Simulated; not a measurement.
# Al3Y3Ge2Ni, r2SCAN: a self-consistent calculation at fixed positions

Program: an electronic-structure code (development build), plane waves with its own PAW datasets. The cell is a slab in vacuum. It was generated, and needn't be a real material.

## Input

Lengths are in Å, energies in eV and positions fractional. Keys for the starting density, mixing and convergence are left out.

```yaml
crystal:
  lattice:
    - [4.149862, 0.0, 0.0]
    - [-0.073457, -6.907392, 0.0]
    - [0.0, 0.0, 16.775708]
  atoms:
    - { symbol: Al, position: [0.511182, 0.003712, 0.138352] }
    - { symbol: Al, position: [0.517573, 0.772217, 0.367737] }
    - { symbol: Al, position: [0.512785, 0.224048, 0.042611] }
    - { symbol: "Y", position: [0.018933, 0.999746, 0.2919] }
    - { symbol: "Y", position: [0.025816, 0.39968, 0.218694] }
    - { symbol: "Y", position: [0.015356, 0.596545, 0.048708] }
    - { symbol: Ge, position: [0.517625, 0.662866, 0.183571] }
    - { symbol: Ge, position: [0.510279, 0.323334, 0.322443] }
    - { symbol: Ni, position: [0.006112, 0.006815, 0.047222] }
kpoints:
  mp_grid: { grid: [4, 3, 1], shift: [0.0, 0.0, 0.0] }
magnetization:
  spin_polarized: false
scf:
  occupations: { method: fermi_dirac }
  lower_state_search: "off"
hamiltonian:
  pseudopotentials: { kind: paw }
  xc: r2scan
basis:
  ecutwfc: 500
```

## Result

- Free energy: -27648.0448 eV per cell, -3072.0050 eV per atom (its zero depends on the PAW datasets)
- Energy extrapolated to zero smearing: -27647.9406 eV per cell
- Valence electrons: 88
- k-points at the start of the run: 7
- Spin: not polarised

Electrons near each atom are the smooth valence density's integral over a sphere (radii in Å: Al 1.40, Y 1.40, Ge 1.40, Ni 1.38). The spheres may overlap, only waves up to 11 Å⁻¹ are summed, and the values aren't ionic charges.

| Atom | Electrons |
|---|---|
| Al 1 | 2.24 |
| Al 2 | 1.73 |
| Al 3 | 2.09 |
| Y 4 | 8.86 |
| Y 5 | 9.00 |
| Y 6 | 8.75 |
| Ge 7 | 13.03 |
| Ge 8 | 12.85 |
| Ni 9 | 17.42 |

Long-wave Fourier components of the smooth valence density, as its integral over the cell times exp(-iG·r), in electrons:

| h k l | d, Å | Re | Im |
|---|---|---|---|
| 0 0 1 | 16.776 | 28.7 | -59.2 |
| 0 0 2 | 8.388 | -10.7 | -14.8 |
| 0 1 0 | 6.907 | 1.70 | -1.68 |
| 0 1 1 | 6.387 | 3.62 | 14.2 |
| 0 1 -1 | 6.387 | 10.0 | 4.00 |
| 0 0 3 | 5.592 | 18.3 | -3.66 |
| 0 1 2 | 5.332 | 29.0 | 5.97 |
| 0 1 -2 | 5.332 | 0.46 | 5.41 |
| 0 1 3 | 4.346 | 19.9 | -25.9 |
| 0 1 -3 | 4.346 | 9.35 | -3.90 |
| 0 0 4 | 4.194 | 10.8 | -23.1 |
| 1 0 0 | 4.150 | 10.0 | -0.94 |
| 1 0 1 | 4.028 | 19.4 | 1.50 |
| 1 0 -1 | 4.028 | 20.0 | -3.36 |

This state isn't known to be the ground state.
